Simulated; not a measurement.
# P3SnNb4Zr4, RPBE: a self-consistent calculation at fixed positions

Program: an electronic-structure code (development build), plane waves with its own PAW datasets. The cell is a crystal's, with a point defect. It was generated, and needn't be a real material.

## Input

Lengths are in Å, energies in eV and positions fractional. Keys for the starting density, mixing and convergence are left out.

```yaml
crystal:
  lattice:
    - [7.220492, -0.148239, 0.001382]
    - [-0.076865, 3.73702, -0.0119]
    - [0.001673, -0.027784, 8.659194]
  atoms:
    - { symbol: P, position: [0.259077, 0.207589, 0.664009] }
    - { symbol: Sn, position: [0.249117, 0.764972, 0.169564] }
    - { symbol: P, position: [0.755367, 0.276001, 0.845305] }
    - { symbol: P, position: [0.777374, 0.751691, 0.350832] }
    - { symbol: Nb, position: [0.143805, 0.189263, 0.923365] }
    - { symbol: Nb, position: [0.38144, 0.747803, 0.466409] }
    - { symbol: Nb, position: [0.644278, 0.175291, 0.536658] }
    - { symbol: Nb, position: [0.854812, 0.716658, 0.029229] }
    - { symbol: Zr, position: [0.012628, 0.23196, 0.322392] }
    - { symbol: Zr, position: [0.474218, 0.74222, 0.831154] }
    - { symbol: Zr, position: [0.542972, 0.211488, 0.153299] }
    - { symbol: Zr, position: [0.964282, 0.704755, 0.645849] }
kpoints:
  mp_grid: { grid: [3, 5, 2], shift: [0.5, 0.5, 0.0] }
magnetization:
  spin_polarized: false
scf:
  occupations: { method: fermi_dirac }
  lower_state_search: "off"
hamiltonian:
  pseudopotentials: { kind: paw }
  xc: rpbe
basis:
  ecutwfc: 420
```

## Result

- Free energy: -43316.5853 eV per cell, -3609.7154 eV per atom (its zero depends on the PAW datasets)
- Energy extrapolated to zero smearing: -43316.4763 eV per cell
- Valence electrons: 129
- k-points at the start of the run: 16
- Spin: not polarised

Electrons near each atom are the smooth valence density's integral over a sphere (radii in Å: P 1.39, Sn 1.40, Nb 1.40, Zr 1.40). The spheres may overlap, only waves up to 11 Å⁻¹ are summed, and the values aren't ionic charges.

| Atom | Electrons |
|---|---|
| P 1 | 4.82 |
| Sn 2 | 12.68 |
| P 3 | 4.81 |
| P 4 | 4.86 |
| Nb 5 | 11.37 |
| Nb 6 | 11.41 |
| Nb 7 | 11.48 |
| Nb 8 | 11.38 |
| Zr 9 | 10.14 |
| Zr 10 | 9.98 |
| Zr 11 | 10.00 |
| Zr 12 | 9.94 |

Long-wave Fourier components of the smooth valence density, as its integral over the cell times exp(-iG·r), in electrons:

| h k l | d, Å | Re | Im |
|---|---|---|---|
| 0 0 1 | 8.659 | 3.03 | -4.48 |
| 1 0 0 | 7.216 | -0.47 | -4.51 |
| 1 0 1 | 5.544 | 2.20 | -4.84 |
| 1 0 -1 | 5.543 | 10.4 | -3.83 |
| 0 0 2 | 4.330 | 7.44 | -3.96 |
| 0 1 0 | 3.735 | 6.55 | 8.45 |
| 1 0 2 | 3.713 | -0.11 | 9.87 |
| 1 0 -2 | 3.712 | -5.44 | 5.54 |
| 2 0 0 | 3.608 | 4.52 | 1.97 |
| 0 1 -1 | 3.437 | 0.29 | 3.67 |
| 0 1 1 | 3.421 | -2.15 | -0.28 |
| 1 -1 0 | 3.374 | -10.4 | -1.02 |
| 2 0 1 | 3.331 | -5.31 | 2.08 |
| 2 0 -1 | 3.330 | -6.09 | -6.69 |

This state isn't known to be the ground state.
